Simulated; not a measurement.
# NdH2, PBE with spin-orbit coupling: a self-consistent calculation at fixed positions

Program: an electronic-structure code (development build), plane waves with its own PAW datasets. The cell is strained, with displaced atoms. It was generated, and needn't be a real material.

## Input

Lengths are in Å, energies in eV and positions fractional. Keys for the starting density, mixing and convergence are left out.

```yaml
crystal:
  lattice:
    - [0.045525, 2.920193, 2.886033]
    - [2.78731, 0.133756, 2.797802]
    - [2.850714, 2.895367, 0.070351]
  atoms:
    - { symbol: Nd, position: [0.991018, 0.056155, 0.968047], spin: 3, spin_axis: [0.70149, 0.71247, 0.01731] }
    - { symbol: H, position: [0.36158, 0.116178, 0.263139] }
    - { symbol: H, position: [0.729887, 0.778159, 0.781072] }
kpoints:
  mp_grid: { grid: [6, 6, 6], shift: [0.5, 0.0, 0.5] }
magnetization:
  noncollinear: true
  spin_orbit: true
scf:
  occupations: { method: fermi_dirac }
hamiltonian:
  pseudopotentials: { kind: paw_fr }
  xc: pbe
basis:
  ecutwfc: 420
```

## Result

- Free energy: -7371.3963 eV per cell, -2457.1321 eV per atom (its zero depends on the PAW datasets)
- Energy extrapolated to zero smearing: -7371.3504 eV per cell
- Valence electrons: 16
- k-points at the start of the run: 216
- Spin: spinor wavefunctions
- Total spin moment of the cell: about (2.0, 0.3, -3.2) μB

Electrons near each atom are the smooth valence density's integral over a sphere (radii in Å: Nd 1.40, H 0.66). The spheres may overlap, only waves up to 11 Å⁻¹ are summed, and the values aren't ionic charges. The spin moments are the program's own, under a smooth weight round each atom that overlaps its neighbours', so an atom can show some of a neighbour's spin and they needn't add up to the total.

| Atom | Electrons | Spin moment (x, y, z), μB |
|---|---|---|
| Nd 1 | 11.52 | 1.62, 0.24, -2.62 |
| H 2 | 0.67 | 0.08, 0.01, -0.13 |
| H 3 | 0.66 | 0.07, 0.01, -0.11 |

Long-wave Fourier components of the smooth valence density, as its integral over the cell times exp(-iG·r), in electrons:

| h k l | d, Å | Re | Im |
|---|---|---|---|
| 1 1 1 | 3.344 | 7.18 | -0.69 |
| 1 0 0 | 3.274 | 6.62 | 0.59 |
| 0 0 1 | 3.236 | 7.14 | 1.42 |
| 0 1 0 | 3.140 | 7.27 | -2.15 |
| 1 0 1 | 2.836 | 4.68 | 2.17 |
| 1 1 0 | 2.803 | 4.33 | -1.84 |
| 0 1 1 | 2.795 | 4.73 | -1.16 |
| 2 1 1 | 2.052 | 4.38 | -0.51 |
| 1 1 2 | 2.030 | 4.34 | 0.13 |
| 1 0 -1 | 1.987 | 4.03 | -0.60 |
| 1 2 1 | 1.971 | 3.59 | -1.20 |
| 1 -1 0 | 1.953 | 3.30 | 0.89 |
| 0 1 -1 | 1.940 | 3.31 | -1.22 |
| 2 1 2 | 1.751 | 2.02 | 0.42 |

This state isn't known to be the ground state. An open f shell has many self-consistent states, and a run often ends in a higher one.
